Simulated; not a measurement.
# S4HAl2, a composed functional: a self-consistent calculation at fixed positions

Program: an electronic-structure code (development build), plane waves with its own PAW datasets. The cell is a known structure type with other elements put in, at an estimated volume. It was generated, and needn't be a real material.

## Input

Lengths are in Å, energies in eV and positions fractional. Keys for the starting density, mixing and convergence are left out.

```yaml
crystal:
  lattice:
    - [0.0, 5.350874, 0.0]
    - [5.350874, 0.0, 0.0]
    - [2.675437, 2.675437, -4.962349]
  atoms:
    - { symbol: S, position: [0.37, 0.38, 0.74] }
    - { symbol: S, position: [0.62, 0.11, 0.26] }
    - { symbol: S, position: [0.89, 0.88, 0.74] }
    - { symbol: S, position: [0.12, 0.63, 0.26] }
    - { symbol: H, position: [0.5, 0.5, 0.0] }
    - { symbol: Al, position: [0.75, 0.25, 0.5] }
    - { symbol: Al, position: [0.0, 0.0, 0.0] }
kpoints:
  mp_grid: { grid: [2, 2, 2], shift: [0, 0, 0] }
magnetization:
  spin_polarized: false
scf:
  occupations: { method: fermi_dirac }
hamiltonian:
  pseudopotentials: { kind: paw }
  xc: { exchange: pbe, correlation: pbe, exx: { coeff: 0.126 } }
total_charge: 1
basis:
  ecutwfc: 420
```

## Result

The hybrid ran on the mesh above. Its free energy and density were then corrected to a 4×4×4 mesh, by adding the change that a PBE run showed between the two meshes.

- Free energy: -4706.0905 eV per cell, -672.2986 eV per atom (its zero depends on the PAW datasets)
- Valence electrons: 30
- k-points at the start of the run: 4
- Spin: not polarised

Electrons near each atom are the smooth valence density's integral over a sphere (radii in Å: S 1.32, H 0.66, Al 1.40). The spheres may overlap, only waves up to 11 Å⁻¹ are summed, and the values aren't ionic charges.

| Atom | Electrons |
|---|---|
| S 1 | 5.19 |
| S 2 | 5.19 |
| S 3 | 5.19 |
| S 4 | 5.19 |
| H 5 | 0.35 |
| Al 6 | 2.40 |
| Al 7 | 2.43 |

Long-wave Fourier components of the smooth valence density, as its integral over the cell times exp(-iG·r), in electrons:

| h k l | d, Å | Re | Im |
|---|---|---|---|
| 0 0 1 | 4.962 | -0.37 | 0.00 |
| 0 1 0 | 4.710 | 1.04 | -0.99 |
| 0 1 1 | 4.710 | 1.04 | 0.99 |
| 1 0 0 | 4.710 | 1.04 | 0.99 |
| 1 0 1 | 4.710 | 1.04 | -0.99 |
| 1 1 1 | 3.784 | 0.58 | 0.00 |
| 1 -1 0 | 3.784 | 0.58 | 0.00 |
| 1 1 0 | 3.009 | 1.42 | 10.4 |
| 1 1 2 | 3.009 | 1.42 | -10.4 |
| 1 -1 1 | 3.009 | 1.42 | 10.4 |
| 1 -1 -1 | 3.009 | 1.42 | -10.4 |
| 0 1 2 | 2.814 | -0.36 | -0.48 |
| 0 1 -1 | 2.814 | -0.36 | 0.48 |
| 1 0 2 | 2.814 | -0.36 | 0.48 |

This state isn't known to be the ground state.
